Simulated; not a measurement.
# DyF2, a composed functional: a self-consistent calculation at fixed positions

Program: an electronic-structure code (development build), plane waves with its own PAW datasets. The system is an isolated atom, molecule or cluster in a periodic box.

## Input

Lengths are in Å, energies in eV and positions fractional. Keys for the starting density, mixing and convergence are left out.

```yaml
crystal:
  lattice:
    - [13.613579, 0.0, 0.0]
    - [0.0, 13.060821, 0.0]
    - [0.0, 0.0, 11.956078]
  atoms:
    - { symbol: Dy, position: [0.500194334, 0.500015581, 0.503395736], spin: 5 }
    - { symbol: F, position: [0.383073266, 0.60071435, 0.436179695] }
    - { symbol: F, position: [0.616926734, 0.39928565, 0.563820305] }
kpoints:
  mp_grid: { grid: [1, 1, 1], shift: [0.0, 0.0, 0.0] }
magnetization:
  spin_polarized: true
scf:
  occupations: { method: fermi_dirac }
hamiltonian:
  pseudopotentials: { kind: paw }
  xc: { exchange: { slater: 0.46, b88: 0.54 }, correlation: lyp }
basis:
  ecutwfc: 420
```

## Result

- Free energy: -12078.5602 eV per cell, -4026.1867 eV per atom (its zero depends on the PAW datasets)
- Energy extrapolated to zero smearing: -12078.4603 eV per cell
- Valence electrons: 34
- k-points at the start of the run: 1
- Spin: collinear
- Total spin moment of the cell: about 4.9 μB

Electrons near each atom are the smooth valence density's integral over a sphere (radii in Å: Dy 1.40, F 0.96). The spheres may overlap, only waves up to 11 Å⁻¹ are summed, and the values aren't ionic charges. The spin moments are the program's own, from other spheres that don't overlap.

| Atom | Electrons | Spin moment, μB |
|---|---|---|
| Dy 1 | 17.75 | 4.38 |
| F 2 | 6.62 | 0.01 |
| F 3 | 6.63 | 0.01 |

Long-wave Fourier components of the smooth valence density, as its integral over the cell times exp(-iG·r), in electrons:

| h k l | d, Å | Re | Im |
|---|---|---|---|
| 1 0 0 | 13.614 | -29.5 | 0.02 |
| 0 1 0 | 13.061 | -30.4 | 0.01 |
| 0 0 1 | 11.956 | -31.9 | 0.39 |
| 1 1 0 | 9.425 | 32.5 | -0.02 |
| 1 -1 0 | 9.425 | 20.9 | -0.01 |
| 1 0 1 | 8.983 | 24.0 | -0.40 |
| 1 0 -1 | 8.983 | 31.7 | 0.36 |
| 0 1 1 | 8.819 | 32.0 | -0.39 |
| 0 1 -1 | 8.819 | 25.3 | 0.37 |
| 1 1 1 | 7.402 | -30.0 | 0.39 |
| 1 1 -1 | 7.402 | -31.2 | -0.35 |
| 1 -1 1 | 7.402 | -14.6 | 0.38 |
| 1 -1 -1 | 7.402 | -25.6 | -0.36 |
| 2 0 0 | 6.807 | 18.7 | -0.03 |

This state isn't known to be the ground state.
